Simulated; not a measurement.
# S16K8Cr8, LDA: a self-consistent calculation at fixed positions

Program: an electronic-structure code (development build), plane waves with its own PAW datasets. The cell is strained, with displaced atoms. It was generated, and needn't be a real material.

## Input

Lengths are in Å, energies in eV and positions fractional. Keys for the starting density, mixing and convergence are left out.

```yaml
crystal:
  lattice:
    - [6.879104, 2.337404, -6.745085]
    - [-3.362429, 6.083901, -0.195802]
    - [3.776373, 4.074542, 6.912856]
  atoms:
    - { symbol: S, position: [0.15747, 0.288697, 0.971112] }
    - { symbol: S, position: [0.156231, 0.807087, 0.98846] }
    - { symbol: S, position: [0.40522, 0.035859, 0.225376] }
    - { symbol: S, position: [0.415588, 0.550207, 0.23528] }
    - { symbol: S, position: [0.645348, 0.784312, 0.479792] }
    - { symbol: S, position: [0.650367, 0.296294, 0.474942] }
    - { symbol: S, position: [0.90207, 0.548993, 0.734518] }
    - { symbol: S, position: [0.897149, 0.039736, 0.725793] }
    - { symbol: S, position: [0.107066, 0.968328, 0.276444] }
    - { symbol: S, position: [0.090215, 0.45275, 0.253573] }
    - { symbol: S, position: [0.353711, 0.705813, 0.523543] }
    - { symbol: S, position: [0.337082, 0.212345, 0.508094] }
    - { symbol: S, position: [0.597723, 0.455936, 0.760213] }
    - { symbol: S, position: [0.593399, 0.955664, 0.780238] }
    - { symbol: S, position: [0.835491, 0.212136, 0.017427] }
    - { symbol: S, position: [0.85109, 0.726838, 0.008423] }
    - { symbol: K, position: [0.127397, 0.375573, 0.630981] }
    - { symbol: K, position: [0.130543, 0.874497, 0.623333] }
    - { symbol: K, position: [0.3698, 0.116899, 0.883069] }
    - { symbol: K, position: [0.377183, 0.64461, 0.876802] }
    - { symbol: K, position: [0.62132, 0.865692, 0.118784] }
    - { symbol: K, position: [0.631404, 0.382487, 0.127236] }
    - { symbol: K, position: [0.867203, 0.62704, 0.377469] }
    - { symbol: K, position: [0.876688, 0.124901, 0.371784] }
    - { symbol: Cr, position: [0.991234, 0.006679, 0.001603] }
    - { symbol: Cr, position: [0.999957, 0.497429, 0.014681] }
    - { symbol: Cr, position: [0.2465, 0.77358, 0.247703] }
    - { symbol: Cr, position: [0.244758, 0.253912, 0.269036] }
    - { symbol: Cr, position: [0.505392, 0.498035, 0.500518] }
    - { symbol: Cr, position: [0.502139, 0.993842, 0.512321] }
    - { symbol: Cr, position: [0.747316, 0.253223, 0.7431] }
    - { symbol: Cr, position: [0.755542, 0.73963, 0.762573] }
kpoints:
  mp_grid: { grid: [2, 3, 2], shift: [0.5, 0.5, 0.5] }
magnetization:
  spin_polarized: false
scf:
  occupations: { method: fermi_dirac }
  lower_state_search: "off"
hamiltonian:
  pseudopotentials: { kind: paw }
  xc: lda
basis:
  ecutwfc: 420
```

## Result

- Free energy: -52488.5275 eV per cell, -1640.2665 eV per atom (its zero depends on the PAW datasets)
- Energy extrapolated to zero smearing: -52487.8330 eV per cell
- Valence electrons: 280
- k-points at the start of the run: 6
- Spin: not polarised

Electrons near each atom are the smooth valence density's integral over a sphere (radii in Å: S 1.32, K 1.40, Cr 1.40). The spheres may overlap, only waves up to 11 Å⁻¹ are summed, and the values aren't ionic charges.

| Atom | Electrons |
|---|---|
| S 1 | 5.38 |
| S 2 | 5.45 |
| S 3 | 5.41 |
| S 4 | 5.39 |
| S 5 | 5.48 |
| S 6 | 5.51 |
| S 7 | 5.50 |
| S 8 | 5.45 |
| S 9 | 5.59 |
| S 10 | 5.58 |
| S 11 | 5.47 |
| S 12 | 5.52 |
| S 13 | 5.52 |
| S 14 | 5.44 |
| S 15 | 5.46 |
| S 16 | 5.58 |
| K 17 | 7.92 |
| K 18 | 7.92 |
| K 19 | 7.95 |
| K 20 | 7.92 |
| K 21 | 7.95 |
| K 22 | 7.93 |
| K 23 | 7.91 |
| K 24 | 7.92 |
| Cr 25 | 13.72 |
| Cr 26 | 13.72 |
| Cr 27 | 13.79 |
| Cr 28 | 13.85 |
| Cr 29 | 13.94 |
| Cr 30 | 13.64 |
| Cr 31 | 13.74 |
| Cr 32 | 13.86 |

Long-wave Fourier components of the smooth valence density, as its integral over the cell times exp(-iG·r), in electrons:

| h k l | d, Å | Re | Im |
|---|---|---|---|
| 1 0 0 | 9.794 | -0.58 | 1.45 |
| 0 0 1 | 8.680 | 0.17 | -0.32 |
| 1 0 -1 | 6.882 | 78.7 | 3.75 |
| 0 1 0 | 6.820 | 1.70 | 1.23 |
| 1 0 1 | 6.169 | 0.42 | -0.03 |
| 1 -1 0 | 5.849 | 0.81 | -1.74 |
| 0 1 1 | 5.844 | 0.90 | 2.52 |
| 1 -1 -1 | 5.389 | -1.85 | 2.24 |
| 1 1 0 | 5.374 | 0.14 | -7.63 |
| 0 1 -1 | 4.984 | 3.08 | 3.00 |
| 2 0 0 | 4.897 | -1.79 | -1.17 |
| 1 1 1 | 4.715 | -3.90 | -0.78 |
| 2 0 -1 | 4.481 | 2.40 | 3.74 |
| 1 -1 1 | 4.447 | -2.64 | 0.51 |

This state isn't known to be the ground state.
